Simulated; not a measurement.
# Hf2V4, PBE: a self-consistent calculation at fixed positions

Program: an electronic-structure code (development build), plane waves with its own PAW datasets. The cell is a crystal's, with a point defect. It was generated, and needn't be a real material.

## Input

Lengths are in Å, energies in eV and positions fractional. Keys for the starting density, mixing and convergence are left out.

```yaml
crystal:
  lattice:
    - [-0.009595, 3.699841, 3.748576]
    - [3.753783, 0.008951, 3.73003]
    - [3.819667, 3.747178, -0.056933]
  atoms:
    - { symbol: Hf, position: [0.012418, 0.983087, 0.988881] }
    - { symbol: V, position: [0.242778, 0.260718, 0.236871] }
    - { symbol: V, position: [0.64285, 0.631416, 0.597628] }
    - { symbol: V, position: [0.106024, 0.657319, 0.606077] }
    - { symbol: Hf, position: [0.595384, 0.636523, 0.125193] }
    - { symbol: V, position: [0.633018, 0.119965, 0.602194] }
kpoints:
  mp_grid: { grid: [4, 4, 4], shift: [0.5, 0.0, 0.0] }
magnetization:
  spin_polarized: false
scf:
  occupations: { method: fermi_dirac }
  lower_state_search: "off"
hamiltonian:
  pseudopotentials: { kind: paw }
  xc: pbe
basis:
  ecutwfc: 420
```

## Result

- Free energy: -43090.5638 eV per cell, -7181.7606 eV per atom (its zero depends on the PAW datasets)
- Energy extrapolated to zero smearing: -43090.3550 eV per cell
- Valence electrons: 104
- k-points at the start of the run: 32
- Spin: not polarised

Electrons near each atom are the smooth valence density's integral over a sphere (radii in Å: Hf 1.40, V 1.40). The spheres may overlap, only waves up to 11 Å⁻¹ are summed, and the values aren't ionic charges.

| Atom | Electrons |
|---|---|
| Hf 1 | 23.90 |
| V 2 | 11.82 |
| V 3 | 12.32 |
| V 4 | 12.34 |
| Hf 5 | 24.37 |
| V 6 | 12.33 |

Long-wave Fourier components of the smooth valence density, as its integral over the cell times exp(-iG·r), in electrons:

| h k l | d, Å | Re | Im |
|---|---|---|---|
| 0 0 1 | 4.406 | 11.9 | -5.25 |
| 1 0 0 | 4.332 | -1.21 | 9.32 |
| 1 1 1 | 4.319 | 0.95 | -12.4 |
| 0 1 0 | 4.305 | 1.30 | 17.0 |
| 0 1 1 | 3.791 | 10.1 | 13.5 |
| 1 1 0 | 3.767 | 11.9 | -9.20 |
| 1 0 1 | 3.719 | 5.70 | 8.18 |
| 1 0 -1 | 2.699 | 14.9 | -9.29 |
| 1 1 2 | 2.675 | 14.7 | 3.71 |
| 0 1 -1 | 2.660 | 14.5 | -2.58 |
| 1 2 1 | 2.646 | 31.4 | 1.52 |
| 1 -1 0 | 2.635 | 31.2 | -0.29 |
| 2 1 1 | 2.633 | 30.9 | 5.85 |
| 0 1 2 | 2.305 | 28.3 | 23.9 |

This state isn't known to be the ground state.
